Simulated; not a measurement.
# K4H4O4, a composed functional: a self-consistent calculation at fixed positions

Program: an electronic-structure code (development build), plane waves with its own PAW datasets. The cell is a known structure type with other elements put in, at an estimated volume, with no exact symmetry. It was generated, and needn't be a real material.

## Input

Lengths are in Å, energies in eV and positions fractional. Keys for the starting density, mixing and convergence are left out.

```yaml
crystal:
  lattice:
    - [6.18349695, -0.01246848, 0.04969235]
    - [-0.00832653, 4.17062643, 0.00978732]
    - [-2.75333883, 0.02364863, 7.15317905]
  atoms:
    - { symbol: K, position: [0.77753, 0.236238, 0.052969] }
    - { symbol: K, position: [0.743791, 0.745223, 0.451594] }
    - { symbol: K, position: [0.222587, 0.739934, 0.932101] }
    - { symbol: K, position: [0.269416, 0.235228, 0.562877] }
    - { symbol: H, position: [0.308305, 0.14373, 0.240106] }
    - { symbol: H, position: [0.197983, 0.635177, 0.261477] }
    - { symbol: H, position: [0.698952, 0.837701, 0.759969] }
    - { symbol: H, position: [0.818931, 0.360789, 0.737411] }
    - { symbol: O, position: [0.453998, 0.256254, 0.209633] }
    - { symbol: O, position: [0.041101, 0.767136, 0.274006] }
    - { symbol: O, position: [0.540294, 0.736543, 0.791598] }
    - { symbol: O, position: [0.941881, 0.254568, 0.707902] }
kpoints:
  mp_grid: { grid: [3, 4, 3], shift: [0.5, 0.0, 0.5] }
magnetization:
  spin_polarized: false
scf:
  occupations: { method: fermi_dirac, width: 0.0335 }
  lower_state_search: "off"
hamiltonian:
  pseudopotentials: { kind: paw }
  xc: { exchange: r2scan, correlation: pbe }
basis:
  ecutwfc: 500
```

## Result

- Free energy: -8513.4639 eV per cell, -709.4553 eV per atom (its zero depends on the PAW datasets)
- Energy extrapolated to zero smearing: -8513.4639 eV per cell
- Valence electrons: 64
- k-points at the start of the run: 19
- Spin: not polarised

Electrons near each atom are the smooth valence density's integral over a sphere (radii in Å: K 1.40, H 0.66, O 0.95). The spheres may overlap, only waves up to 11 Å⁻¹ are summed, and the values aren't ionic charges.

| Atom | Electrons |
|---|---|
| K 1 | 7.85 |
| K 2 | 7.85 |
| K 3 | 7.86 |
| K 4 | 7.85 |
| H 5 | 0.79 |
| H 6 | 0.73 |
| H 7 | 0.71 |
| H 8 | 1.06 |
| O 9 | 5.68 |
| O 10 | 5.66 |
| O 11 | 5.65 |
| O 12 | 5.82 |

Long-wave Fourier components of the smooth valence density, as its integral over the cell times exp(-iG·r), in electrons:

| h k l | d, Å | Re | Im |
|---|---|---|---|
| 0 0 1 | 7.175 | 0.41 | 1.16 |
| 1 0 0 | 5.789 | 1.24 | 0.43 |
| 1 0 -1 | 5.561 | -2.66 | 0.00 |
| 0 1 0 | 4.171 | 0.21 | -0.01 |
| 1 0 1 | 3.886 | -1.48 | -0.70 |
| 1 0 -2 | 3.684 | 0.03 | 1.89 |
| 0 1 1 | 3.613 | -0.53 | -0.78 |
| 0 1 -1 | 3.598 | 0.02 | 1.21 |
| 0 0 2 | 3.587 | -3.15 | -1.03 |
| 1 -1 0 | 3.387 | 0.19 | -0.62 |
| 1 1 0 | 3.381 | 0.56 | 0.39 |
| 1 -1 -1 | 3.346 | -1.13 | 2.51 |
| 1 1 -1 | 3.327 | 0.92 | 1.29 |
| 2 0 -1 | 3.087 | 1.05 | 0.11 |

This state isn't known to be the ground state.
